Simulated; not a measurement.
# Li4In4Se8, PBE: a self-consistent calculation at fixed positions

Program: an electronic-structure code (development build), plane waves with its own PAW datasets. The cell is a slab in vacuum. It was generated, and needn't be a real material.

## Input

Lengths are in Å, energies in eV and positions fractional. Keys for the starting density, mixing and convergence are left out.

```yaml
crystal:
  lattice:
    - [7.239958, 0.0, 0.0]
    - [-0.187094, 8.454627, 0.0]
    - [0.0, 0.0, 17.540967]
  atoms:
    - { symbol: Li, position: [0.089641, 0.39992, 0.079898] }
    - { symbol: Li, position: [0.60678, 0.111104, 0.076543] }
    - { symbol: Li, position: [0.907545, 0.662219, 0.271714] }
    - { symbol: Li, position: [0.418955, 0.911729, 0.271633] }
    - { symbol: In, position: [0.439075, 0.40932, 0.273428] }
    - { symbol: In, position: [0.935694, 0.158201, 0.26743] }
    - { symbol: In, position: [0.592777, 0.628249, 0.075453] }
    - { symbol: In, position: [0.071284, 0.883984, 0.074591] }
    - { symbol: Se, position: [0.612069, 0.168781, 0.315155] }
    - { symbol: Se, position: [0.094689, 0.419791, 0.315826] }
    - { symbol: Se, position: [0.429264, 0.884886, 0.119761] }
    - { symbol: Se, position: [0.920499, 0.635263, 0.124189] }
    - { symbol: Se, position: [0.416308, 0.384672, 0.122266] }
    - { symbol: Se, position: [0.920679, 0.157822, 0.117684] }
    - { symbol: Se, position: [0.583758, 0.662116, 0.307635] }
    - { symbol: Se, position: [0.086492, 0.901344, 0.31774] }
kpoints:
  mp_grid: { grid: [3, 2, 1], shift: [0.5, 0.0, 0.0] }
magnetization:
  spin_polarized: false
scf:
  occupations: { method: fermi_dirac }
  lower_state_search: "off"
hamiltonian:
  pseudopotentials: { kind: paw }
  xc: pbe
basis:
  ecutwfc: 420
```

## Result

- Free energy: -66971.6378 eV per cell, -4185.7274 eV per atom (its zero depends on the PAW datasets)
- Energy extrapolated to zero smearing: -66971.5140 eV per cell
- Valence electrons: 192
- k-points at the start of the run: 4
- Spin: not polarised

Electrons near each atom are the smooth valence density's integral over a sphere (radii in Å: Li 1.40, In 1.40, Se 1.40). The spheres may overlap, only waves up to 11 Å⁻¹ are summed, and the values aren't ionic charges.

| Atom | Electrons |
|---|---|
| Li 1 | 2.76 |
| Li 2 | 2.71 |
| Li 3 | 2.84 |
| Li 4 | 2.71 |
| In 5 | 11.58 |
| In 6 | 11.53 |
| In 7 | 11.47 |
| In 8 | 11.40 |
| Se 9 | 15.07 |
| Se 10 | 14.97 |
| Se 11 | 15.00 |
| Se 12 | 15.09 |
| Se 13 | 15.05 |
| Se 14 | 15.07 |
| Se 15 | 15.03 |
| Se 16 | 14.93 |

Long-wave Fourier components of the smooth valence density, as the integral over the cell of the density times exp(-iG·r), in electrons:

| h k l | d, Å | Re | Im |
|---|---|---|---|
| 0 0 1 | 17.541 | 44.5 | -147 |
| 0 0 2 | 8.771 | -50.5 | -33.2 |
| 0 1 0 | 8.455 | -5.26 | 0.40 |
| 0 1 1 | 7.616 | -5.46 | 17.2 |
| 0 1 -1 | 7.616 | 6.27 | 6.30 |
| 1 0 0 | 7.238 | 1.41 | 3.37 |
| 1 0 1 | 6.691 | 2.47 | 1.18 |
| 1 0 -1 | 6.691 | -2.56 | 2.33 |
| 0 1 2 | 6.087 | 16.5 | 16.3 |
| 0 1 -2 | 6.087 | -5.82 | 16.6 |
| 0 0 3 | 5.847 | 30.0 | -25.0 |
| 1 0 2 | 5.583 | 2.80 | -0.43 |
| 1 0 -2 | 5.583 | -0.53 | -1.48 |
| 1 -1 0 | 5.559 | 18.0 | 3.68 |

This state isn't known to be the ground state.
